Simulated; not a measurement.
# Sb4Bi2Ag2S2, PBE: a self-consistent calculation at fixed positions

Program: an electronic-structure code (development build), plane waves with its own PAW datasets. The cell is a known structure type with other elements put in, then strained and with its atoms displaced. It was generated, and needn't be a real material.

## Input

Lengths are in Å, energies in eV and positions fractional. Keys for the starting density, mixing and convergence are left out.

```yaml
crystal:
  lattice:
    - [4.035968, 0.01301, 0.014098]
    - [1.995523, -6.992482, -0.015788]
    - [-0.031326, -0.029392, -8.988193]
  atoms:
    - { symbol: Sb, position: [0.345255, 0.30817, 0.431109] }
    - { symbol: Sb, position: [0.635517, 0.674396, 0.937326] }
    - { symbol: Sb, position: [0.607405, 0.689572, 0.588652] }
    - { symbol: Sb, position: [0.353013, 0.299059, 0.056799] }
    - { symbol: Bi, position: [0.259087, 0.400096, 0.74649] }
    - { symbol: Bi, position: [0.723378, 0.582632, 0.2508] }
    - { symbol: Ag, position: [0.019909, 0.023015, 0.504404] }
    - { symbol: Ag, position: [0.985896, 0.017561, 0.996904] }
    - { symbol: S, position: [0.903909, 0.127379, 0.737029] }
    - { symbol: S, position: [0.062365, 0.830299, 0.26002] }
kpoints:
  mp_grid: { grid: [5, 3, 2], shift: [0.5, 0.5, 0.0] }
magnetization:
  spin_polarized: false
scf:
  occupations: { method: fermi_dirac }
  lower_state_search: "off"
hamiltonian:
  pseudopotentials: { kind: paw }
  xc: pbe
basis:
  ecutwfc: 420
```

## Result

- Free energy: -67714.0482 eV per cell, -6771.4048 eV per atom (its zero depends on the PAW datasets)
- Energy extrapolated to zero smearing: -67713.9717 eV per cell
- Valence electrons: 140
- k-points at the start of the run: 16
- Spin: not polarised

Electrons near each atom are the smooth valence density's integral over a sphere (radii in Å: Sb 1.40, Bi 1.40, Ag 1.40, S 1.32). The spheres may overlap, only waves up to 11 Å⁻¹ are summed, and the values aren't ionic charges.

| Atom | Electrons |
|---|---|
| Sb 1 | 13.04 |
| Sb 2 | 13.00 |
| Sb 3 | 12.98 |
| Sb 4 | 13.04 |
| Bi 5 | 12.85 |
| Bi 6 | 12.85 |
| Ag 7 | 18.18 |
| Ag 8 | 18.03 |
| S 9 | 5.44 |
| S 10 | 5.29 |

Long-wave Fourier components of the smooth valence density, as its integral over the cell times exp(-iG·r), in electrons:

| h k l | d, Å | Re | Im |
|---|---|---|---|
| 0 0 1 | 8.988 | 0.29 | 2.85 |
| 0 1 0 | 6.999 | -0.91 | -5.73 |
| 0 1 1 | 5.540 | 0.30 | 1.60 |
| 0 1 -1 | 5.505 | -2.06 | -0.49 |
| 0 0 2 | 4.494 | 30.4 | -1.72 |
| 1 0 0 | 3.885 | 5.77 | -2.61 |
| 1 1 0 | 3.871 | 7.39 | -6.20 |
| 0 1 2 | 3.793 | 32.7 | -7.25 |
| 0 1 -2 | 3.770 | 28.9 | -5.56 |
| 1 0 -1 | 3.577 | -3.03 | 5.63 |
| 1 1 -1 | 3.562 | -2.33 | 1.99 |
| 1 0 1 | 3.555 | 2.37 | 3.90 |
| 1 1 1 | 3.549 | 0.47 | 3.90 |
| 0 2 0 | 3.499 | 4.08 | -9.26 |

This state isn't known to be the ground state.
